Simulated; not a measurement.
# Fe2Cl2O2, a composed functional: a self-consistent calculation at fixed positions

Program: an electronic-structure code (development build), plane waves with its own PAW datasets. The cell is strained, with displaced atoms. It was generated, and needn't be a real material.

## Input

Lengths are in Å, energies in eV and positions fractional. Keys for the starting density, mixing and convergence are left out.

```yaml
crystal:
  lattice:
    - [3.851385, -0.016392, -0.119901]
    - [-0.03344, 7.696478, -0.237163]
    - [-0.105512, -0.102306, 3.383539]
  atoms:
    - { symbol: Fe, position: [0.974278, 0.112986, 0.508329], spin: 4.0 }
    - { symbol: Fe, position: [0.51795, 0.880954, 0.996341], spin: 4.0 }
    - { symbol: Cl, position: [0.039098, 0.295431, 0.06319] }
    - { symbol: Cl, position: [0.506361, 0.700414, 0.470475] }
    - { symbol: O, position: [0.018868, 0.893146, 0.972331] }
    - { symbol: O, position: [0.516219, 0.096127, 0.485715] }
kpoints:
  mp_grid: { grid: [5, 3, 5], shift: [0, 0, 0] }
magnetization:
  spin_polarized: true
scf:
  occupations: { method: fermi_dirac }
hamiltonian:
  pseudopotentials: { kind: paw }
  xc: { preset: r2scan0, exx: 0.381 }
basis:
  ecutwfc: 500
```

## Result

- Free energy: -12271.6011 eV per cell, -2045.2669 eV per atom (its zero depends on the PAW datasets)
- Energy extrapolated to zero smearing: -12271.6011 eV per cell
- Valence electrons: 58
- k-points at the start of the run: 38
- Spin: collinear
- Total spin moment of the cell: about 10.0 μB

Electrons near each atom are the smooth valence density's integral over a sphere (radii in Å: Fe 1.40, Cl 1.28, O 0.95). The spheres may overlap, only waves up to 11 Å⁻¹ are summed, and the values aren't ionic charges. The spin moments are the program's own, from other spheres that don't overlap.

| Atom | Electrons | Spin moment, μB |
|---|---|---|
| Fe 1 | 15.81 | 3.86 |
| Fe 2 | 15.66 | 4.05 |
| Cl 3 | 6.41 | 0.17 |
| Cl 4 | 6.42 | 0.18 |
| O 5 | 5.75 | 0.40 |
| O 6 | 5.79 | 0.40 |

Long-wave Fourier components of the smooth valence density, as its integral over the cell times exp(-iG·r), in electrons:

| h k l | d, Å | Re | Im |
|---|---|---|---|
| 0 1 0 | 7.685 | 27.7 | 0.69 |
| 1 0 0 | 3.846 | -0.19 | 2.42 |
| 0 2 0 | 3.843 | -1.97 | 0.11 |
| 1 -1 0 | 3.455 | 0.30 | 20.3 |
| 1 1 0 | 3.423 | 0.07 | -14.9 |
| 0 0 1 | 3.374 | -0.30 | -1.08 |
| 0 1 -1 | 3.162 | 0.93 | 12.2 |
| 0 1 1 | 3.022 | -1.59 | 15.1 |
| 1 -2 0 | 2.734 | -1.63 | 10.3 |
| 1 2 0 | 2.703 | 2.06 | -8.49 |
| 1 0 -1 | 2.619 | -6.54 | -2.98 |
| 0 2 -1 | 2.616 | -0.77 | 29.5 |
| 0 3 0 | 2.562 | -10.3 | -0.79 |
| 1 1 -1 | 2.510 | -10.9 | -2.36 |

This state isn't known to be the ground state. A hybrid can settle in a wrong state on a partly filled d or f shell, so these values are doubtful.
